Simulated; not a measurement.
# Hf2Ge4, a composed functional: a self-consistent calculation at fixed positions

Program: an electronic-structure code (development build), plane waves with its own PAW datasets. The cell is strained, with displaced atoms. It was generated, and needn't be a real material.

## Input

Lengths are in Å, energies in eV and positions fractional. Keys for the starting density, mixing and convergence are left out.

```yaml
crystal:
  lattice:
    - [3.778947, -0.039544, -0.052317]
    - [1.967228, -7.558889, -0.081848]
    - [0.051829, -0.028059, -3.78825]
  atoms:
    - { symbol: Hf, position: [0.124916, 0.781315, 0.745986] }
    - { symbol: Hf, position: [0.899578, 0.204934, 0.217945] }
    - { symbol: Ge, position: [0.750229, 0.513476, 0.738458] }
    - { symbol: Ge, position: [0.21273, 0.506697, 0.248464] }
    - { symbol: Ge, position: [0.433101, 0.118319, 0.783418] }
    - { symbol: Ge, position: [0.582741, 0.874385, 0.246954] }
kpoints:
  mp_grid: { grid: [3, 2, 3], shift: [0, 0, 0] }
magnetization:
  spin_polarized: false
scf:
  occupations: { method: fermi_dirac }
hamiltonian:
  pseudopotentials: { kind: paw }
  xc:
    exchange: pbe
    correlation: pbe
    exx: [{ coeff: 0.324, omega: 1.113 }, { coeff: 0.033 }]
basis:
  ecutwfc: 420
```

## Result

The hybrid ran on the mesh above. Its free energy and density were then corrected to a 5×3×5 mesh, by adding the change that a PBE run showed between the two meshes.

- Free energy: -48627.3246 eV per cell, -8104.5541 eV per atom (its zero depends on the PAW datasets)
- Valence electrons: 108
- k-points at the start of the run: 10
- Spin: not polarised

Electrons near each atom are the smooth valence density's integral over a sphere (radii in Å: Hf 1.40, Ge 1.40). The spheres may overlap, only waves up to 11 Å⁻¹ are summed, and the values aren't ionic charges.

| Atom | Electrons |
|---|---|
| Hf 1 | 24.08 |
| Hf 2 | 24.02 |
| Ge 3 | 13.15 |
| Ge 4 | 13.12 |
| Ge 5 | 13.21 |
| Ge 6 | 13.22 |

Long-wave Fourier components of the smooth valence density, as its integral over the cell times exp(-iG·r), in electrons:

| h k l | d, Å | Re | Im |
|---|---|---|---|
| 0 1 0 | 7.537 | 4.18 | 2.58 |
| 0 0 1 | 3.787 | 5.31 | 0.18 |
| 0 2 0 | 3.769 | -12.7 | -5.74 |
| 1 1 0 | 3.682 | 8.22 | -0.66 |
| 1 0 0 | 3.647 | 12.9 | -1.07 |
| 0 1 1 | 3.404 | -18.9 | -6.75 |
| 0 1 -1 | 3.365 | 25.4 | -4.18 |
| 1 2 0 | 3.050 | -19.5 | -0.09 |
| 1 -1 0 | 2.990 | -23.6 | 2.02 |
| 0 2 1 | 2.691 | 1.42 | -4.40 |
| 1 1 1 | 2.680 | -5.51 | 1.30 |
| 1 0 1 | 2.657 | 11.2 | -2.88 |
| 0 2 -1 | 2.652 | -6.89 | -2.64 |
| 1 1 -1 | 2.601 | 5.85 | -3.01 |

This state isn't known to be the ground state.
